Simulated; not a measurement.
# AuW, r2SCAN: a self-consistent calculation at fixed positions

Program: an electronic-structure code (development build), plane waves with its own PAW datasets. The cell is a known structure type with other elements put in, then strained and with its atoms displaced. It was generated, and needn't be a real material.

## Input

Lengths are in Å, energies in eV and positions fractional. Keys for the starting density, mixing and convergence are left out.

```yaml
crystal:
  lattice:
    - [3.238346, -0.030781, -0.069531]
    - [-0.030781, 3.378718, -0.03792]
    - [-0.069531, -0.03792, 3.269074]
  atoms:
    - { symbol: Au, position: [0.052875, 0.120047, 0.958121] }
    - { symbol: W, position: [0.497693, 0.562179, 0.527004] }
kpoints:
  mp_grid: { grid: [6, 5, 6], shift: [0.0, 0.5, 0.0] }
magnetization:
  spin_polarized: false
scf:
  occupations: { method: fermi_dirac }
  lower_state_search: "off"
hamiltonian:
  pseudopotentials: { kind: paw }
  xc: r2scan
basis:
  ecutwfc: 500
```

## Result

- Free energy: -23558.7592 eV per cell, -11779.3796 eV per atom (its zero depends on the PAW datasets)
- Energy extrapolated to zero smearing: -23558.7243 eV per cell
- Valence electrons: 33
- k-points at the start of the run: 92
- Spin: not polarised

Electrons near each atom are the smooth valence density's integral over a sphere (radii in Å: Au 1.40, W 1.40). The spheres may overlap, only waves up to 11 Å⁻¹ are summed, and the values aren't ionic charges.

| Atom | Electrons |
|---|---|
| Au 1 | 18.12 |
| W 2 | 12.20 |

Long-wave Fourier components of the smooth valence density, as its integral over the cell times exp(-iG·r), in electrons:

| h k l | d, Å | Re | Im |
|---|---|---|---|
| 0 1 0 | 3.378 | 1.73 | -5.69 |
| 0 0 1 | 3.266 | 4.26 | 4.65 |
| 1 0 0 | 3.236 | 3.88 | -4.21 |
| 0 1 -1 | 2.376 | 9.89 | -8.87 |
| 1 -1 0 | 2.360 | 13.0 | 5.74 |
| 1 0 -1 | 2.350 | 12.5 | -4.07 |
| 0 1 1 | 2.321 | 12.0 | -6.84 |
| 1 1 0 | 2.314 | 8.73 | -9.59 |
| 1 0 1 | 2.251 | 13.1 | -1.32 |
| 1 1 -1 | 1.931 | -2.11 | -5.69 |
| 1 -1 -1 | 1.926 | 3.45 | -0.92 |
| 1 -1 1 | 1.899 | 1.55 | 3.23 |
| 1 1 1 | 1.848 | 1.32 | -2.74 |
| 0 2 0 | 1.689 | 2.23 | -6.95 |

This state isn't known to be the ground state.
